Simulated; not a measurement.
# La2TeC2, HSE06: a self-consistent calculation at fixed positions

Program: an electronic-structure code (development build), plane waves with its own PAW datasets. The cell is a known structure type with other elements put in, at an estimated volume. It was generated, and needn't be a real material.

## Input

Lengths are in Å, energies in eV and positions fractional. Keys for the starting density, mixing and convergence are left out.

```yaml
crystal:
  lattice:
    - [-3.173889, 3.173889, 3.174592]
    - [3.173889, -3.173889, 3.174592]
    - [3.173889, 3.173889, -3.174592]
  atoms:
    - { symbol: La, position: [0.75, 0.25, 0.5] }
    - { symbol: La, position: [0.25, 0.75, 0.5] }
    - { symbol: Te, position: [0.5, 0.5, 0.0] }
    - { symbol: C, position: [0.89724, 0.89724, 0.0] }
    - { symbol: C, position: [0.10276, 0.10276, 0.0] }
kpoints:
  mp_grid: { grid: [2, 2, 2], shift: [0, 0, 0] }
magnetization:
  spin_polarized: false
scf:
  occupations: { method: gaussian, width: 0.0107 }
hamiltonian:
  pseudopotentials: { kind: paw }
  xc: hse06
basis:
  ecutwfc: 420
```

## Result

The hybrid ran on the mesh above. Its free energy and density were then corrected to a 4×4×4 mesh, by adding the change that a PBE run showed between the two meshes.

- Free energy: -19992.1847 eV per cell, -3998.4369 eV per atom (its zero depends on the PAW datasets)
- Valence electrons: 46
- k-points at the start of the run: 4
- Spin: not polarised

Electrons near each atom are the smooth valence density's integral over a sphere (radii in Å: La 1.40, Te 1.40, C 1.06). The spheres may overlap, only waves up to 11 Å⁻¹ are summed, and the values aren't ionic charges.

| Atom | Electrons |
|---|---|
| La 1 | 8.26 |
| La 2 | 8.26 |
| Te 3 | 14.01 |
| C 4 | 3.99 |
| C 5 | 3.99 |

Long-wave Fourier components of the smooth valence density, as its integral over the cell times exp(-iG·r), in electrons:

| h k l | d, Å | Re | Im |
|---|---|---|---|
| 0 1 0 | 4.489 | -7.20 | 0.00 |
| 0 1 -1 | 4.489 | -7.20 | 0.00 |
| 1 0 0 | 4.489 | -7.20 | 0.00 |
| 1 0 -1 | 4.489 | -7.20 | 0.00 |
| 0 0 1 | 4.489 | 5.14 | 0.00 |
| 1 -1 0 | 4.489 | 5.14 | 0.00 |
| 1 1 -1 | 3.175 | 3.09 | 0.00 |
| 1 -1 1 | 3.174 | 23.5 | 0.00 |
| 1 -1 -1 | 3.174 | 23.5 | 0.00 |
| 0 2 -1 | 2.592 | 14.9 | 0.00 |
| 1 1 0 | 2.592 | 14.9 | 0.00 |
| 1 1 -2 | 2.592 | 14.9 | 0.00 |
| 2 0 -1 | 2.592 | 14.9 | 0.00 |
| 0 1 1 | 2.592 | -5.00 | 0.00 |

This state isn't known to be the ground state.
